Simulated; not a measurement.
# S6Lu4, r2SCAN: a self-consistent calculation at fixed positions

Program: an electronic-structure code (development build), plane waves with its own PAW datasets. The cell is disordered. It was generated, and needn't be a real material.

## Input

Lengths are in Å, energies in eV and positions fractional. Keys for the starting density, mixing and convergence are left out.

```yaml
crystal:
  lattice:
    - [5.438622, 0.56313, -0.585366]
    - [0.760428, 7.241086, 0.143591]
    - [-0.005659, 0.216676, 6.750041]
  atoms:
    - { symbol: S, position: [0.150923, 0.804979, 0.606872] }
    - { symbol: S, position: [0.537501, 0.734059, 0.264814] }
    - { symbol: S, position: [0.071489, 0.083526, 0.359797] }
    - { symbol: S, position: [0.800191, 0.370293, 0.539486] }
    - { symbol: S, position: [0.72249, 0.059006, 0.649686] }
    - { symbol: S, position: [0.507369, 0.078064, 0.240996] }
    - { symbol: Lu, position: [0.26087, 0.444026, 0.391001] }
    - { symbol: Lu, position: [0.232798, 0.155516, 0.824197] }
    - { symbol: Lu, position: [0.692182, 0.395518, 0.027018] }
    - { symbol: Lu, position: [0.950637, 0.814013, 0.039498] }
kpoints:
  mp_grid: { grid: [4, 3, 3], shift: [0.5, 0.5, 0.5] }
magnetization:
  spin_polarized: false
scf:
  occupations: { method: fermi_dirac }
  lower_state_search: "off"
hamiltonian:
  pseudopotentials: { kind: paw }
  xc: r2scan
basis:
  ecutwfc: 500
```

## Result

- Free energy: -64412.9185 eV per cell, -6441.2919 eV per atom (its zero depends on the PAW datasets)
- Energy extrapolated to zero smearing: -64412.8004 eV per cell
- Valence electrons: 136
- k-points at the start of the run: 18
- Spin: not polarised

Electrons near each atom are the smooth valence density's integral over a sphere (radii in Å: S 1.32, Lu 1.40). The spheres may overlap, only waves up to 11 Å⁻¹ are summed, and the values aren't ionic charges.

| Atom | Electrons |
|---|---|
| S 1 | 5.14 |
| S 2 | 5.19 |
| S 3 | 5.16 |
| S 4 | 5.21 |
| S 5 | 5.14 |
| S 6 | 5.21 |
| Lu 7 | 22.64 |
| Lu 8 | 22.63 |
| Lu 9 | 22.59 |
| Lu 10 | 22.57 |

Long-wave Fourier components of the smooth valence density, as the integral over the cell of the density times exp(-iG·r), in electrons:

| h k l | d, Å | Re | Im |
|---|---|---|---|
| 0 1 0 | 7.111 | -6.31 | -20.3 |
| 0 0 1 | 6.698 | 21.4 | -9.06 |
| 1 0 0 | 5.348 | 12.0 | -11.7 |
| 0 1 1 | 5.068 | 23.1 | 26.6 |
| 1 1 0 | 4.783 | 3.05 | 12.4 |
| 0 1 -1 | 4.704 | -4.12 | -15.5 |
| 1 0 -1 | 4.440 | 1.27 | 22.9 |
| 1 1 -1 | 3.997 | -9.98 | -0.98 |
| 1 0 1 | 3.959 | 16.2 | 33.0 |
| 1 -1 0 | 3.899 | 26.3 | -23.7 |
| 1 1 1 | 3.796 | 28.1 | -16.3 |
| 1 -1 -1 | 3.571 | -2.80 | -50.7 |
| 0 2 0 | 3.555 | -1.05 | 23.0 |
| 0 0 2 | 3.349 | 21.4 | 13.0 |

This state isn't known to be the ground state.
